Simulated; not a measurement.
# PdTmSrFeO2, a composed functional: a self-consistent calculation at fixed positions

Program: an electronic-structure code (development build), plane waves with its own PAW datasets. The cell is a stack of two films. It was generated, and needn't be a real material.

## Input

Lengths are in Å, energies in eV and positions fractional. Keys for the starting density, mixing and convergence are left out.

```yaml
crystal:
  lattice:
    - [3.765305, -0.017534, 0.012342]
    - [-0.01631, 3.42705, 0.006279]
    - [0.026482, 0.014486, 8.094334]
  atoms:
    - { symbol: Pd, position: [0.70854, 0.374904, 0.29906], spin: 0.36 }
    - { symbol: Tm, position: [0.198294, 0.815585, 0.08738], spin: 0.0 }
    - { symbol: Sr, position: [0.291633, 0.416916, 0.56694] }
    - { symbol: Fe, position: [0.789023, 0.910945, 0.852077], spin: 4.57 }
    - { symbol: O, position: [0.794077, 0.938102, 0.575791] }
    - { symbol: O, position: [0.312336, 0.90255, 0.838088] }
kpoints:
  mp_grid: { grid: [5, 5, 3], shift: [0.0, 0.0, 0.0] }
magnetization:
  spin_polarized: true
scf:
  occupations: { method: methfessel_paxton, width: 0.0132 }
  lower_state_search: "off"
hamiltonian:
  pseudopotentials: { kind: paw }
  xc: { exchange: { slater: 0.42, rpw86: 0.58 }, correlation: lda }
basis:
  ecutwfc: 420
```

## Result

- Free energy: -29054.1678 eV per cell, -4842.3613 eV per atom (its zero depends on the PAW datasets)
- Valence electrons: 79
- Spin: collinear
- Total spin moment of the cell: about 4.5 μB

Electrons near each atom are the smooth valence density's integral over a sphere (radii in Å: Pd 1.40, Tm 1.40, Sr 1.40, Fe 1.40, O 0.95). The spheres may overlap, only waves up to 11 Å⁻¹ are summed, and the values aren't ionic charges. The spin moments are the program's own, from other spheres that don't overlap.

| Atom | Electrons | Spin moment, μB |
|---|---|---|
| Pd 1 | 17.23 | 0.04 |
| Tm 2 | 21.09 | 1.42 |
| Sr 3 | 8.18 | 0.00 |
| Fe 4 | 15.98 | 2.36 |
| O 5 | 5.60 | 0.12 |
| O 6 | 5.79 | 0.11 |

Long-wave Fourier components of the smooth valence density, as its integral over the cell times exp(-iG·r), in electrons:

| h k l | d, Å | Re | Im |
|---|---|---|---|
| 0 0 1 | 8.094 | 12.1 | -4.02 |
| 0 0 2 | 4.047 | -1.98 | 0.04 |
| 1 0 0 | 3.765 | 3.16 | 3.44 |
| 0 1 0 | 3.427 | 11.8 | 14.8 |
| 1 0 1 | 3.422 | 4.36 | -10.8 |
| 1 0 -1 | 3.405 | 8.66 | -13.2 |
| 0 1 1 | 3.160 | 8.65 | 37.3 |
| 0 1 -1 | 3.152 | 23.6 | 4.86 |
| 1 0 2 | 2.766 | -20.4 | -21.5 |
| 1 0 -2 | 2.748 | 29.3 | -11.5 |
| 0 0 3 | 2.698 | -8.64 | 4.10 |
| 0 1 2 | 2.620 | 13.1 | 10.6 |
| 0 1 -2 | 2.611 | -3.79 | 7.58 |
| 1 -1 0 | 2.546 | -6.38 | -7.54 |

This state isn't known to be the ground state. An open f shell has many self-consistent states, and a run often ends in a higher one.
